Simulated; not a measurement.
# Ba2PdO3, HSE06: a self-consistent calculation at fixed positions

Program: an electronic-structure code (development build), plane waves with its own PAW datasets. The cell matches entry 1000071 of the Crystallography Open Database, at 1.000 times its volume per atom.

## Input

Lengths are in Å, energies in eV and positions fractional. Keys for the starting density, mixing and convergence are left out.

```yaml
crystal:
  lattice:
    - [0.0, 0.0, 3.83588]
    - [0.0, -4.07966, 0.0]
    - [6.666944, 2.03983, -1.91794]
  atoms:
    - { symbol: Ba, position: [0.3539, 0.3539, 0.7078] }
    - { symbol: Ba, position: [0.6461, 0.6461, 0.2922] }
    - { symbol: Pd, position: [0.0, 0.0, 0.0], spin: 1.0 }
    - { symbol: O, position: [0.0, 0.5, 0.0] }
    - { symbol: O, position: [0.1519, 0.1519, 0.3038] }
    - { symbol: O, position: [0.8481, 0.8481, 0.6962] }
kpoints:
  mp_grid: { grid: [3, 3, 2], shift: [0, 0, 0] }
magnetization:
  spin_polarized: true
scf:
  occupations: { method: methfessel_paxton, width: 0.0647 }
hamiltonian:
  pseudopotentials: { kind: paw }
  xc: hse06
basis:
  ecutwfc: 420
```

## Result

The hybrid ran on the mesh above. Its free energy and density were then corrected to a 5×5×3 mesh, by adding the change that a PBE run showed between the two meshes.

- Free energy: -20590.2333 eV per cell, -3431.7055 eV per atom (its zero depends on the PAW datasets)
- Valence electrons: 56
- k-points at the start of the run: 10
- Spin: collinear, with every site's spin moment under 0.01 μB

Electrons near each atom are the smooth valence density's integral over a sphere (radii in Å: Ba 1.40, Pd 1.40, O 0.95). The spheres may overlap, only waves up to 11 Å⁻¹ are summed, and the values aren't ionic charges.

| Atom | Electrons |
|---|---|
| Ba 1 | 7.41 |
| Ba 2 | 7.41 |
| Pd 3 | 17.59 |
| O 4 | 5.71 |
| O 5 | 5.66 |
| O 6 | 5.66 |

Long-wave Fourier components of the smooth valence density, as its integral over the cell times exp(-iG·r), in electrons:

| h k l | d, Å | Re | Im |
|---|---|---|---|
| 0 0 1 | 6.667 | 14.1 | 0.00 |
| 0 1 0 | 3.901 | 8.30 | 0.00 |
| 0 1 -1 | 3.901 | 8.30 | 0.00 |
| 1 0 0 | 3.686 | 18.4 | 0.00 |
| 1 0 -1 | 3.686 | 18.4 | 0.00 |
| 0 0 2 | 3.333 | 2.48 | 0.00 |
| 0 1 1 | 3.006 | 4.65 | 0.00 |
| 0 1 -2 | 3.006 | 4.65 | 0.00 |
| 1 0 1 | 2.904 | 13.0 | 0.00 |
| 1 0 -2 | 2.904 | 13.0 | 0.00 |
| 1 1 -1 | 2.795 | 21.3 | 0.00 |
| 1 -1 0 | 2.795 | 21.3 | 0.00 |
| 1 1 0 | 2.577 | 1.97 | 0.00 |
| 1 1 -2 | 2.577 | 1.97 | 0.00 |

This state isn't known to be the ground state.
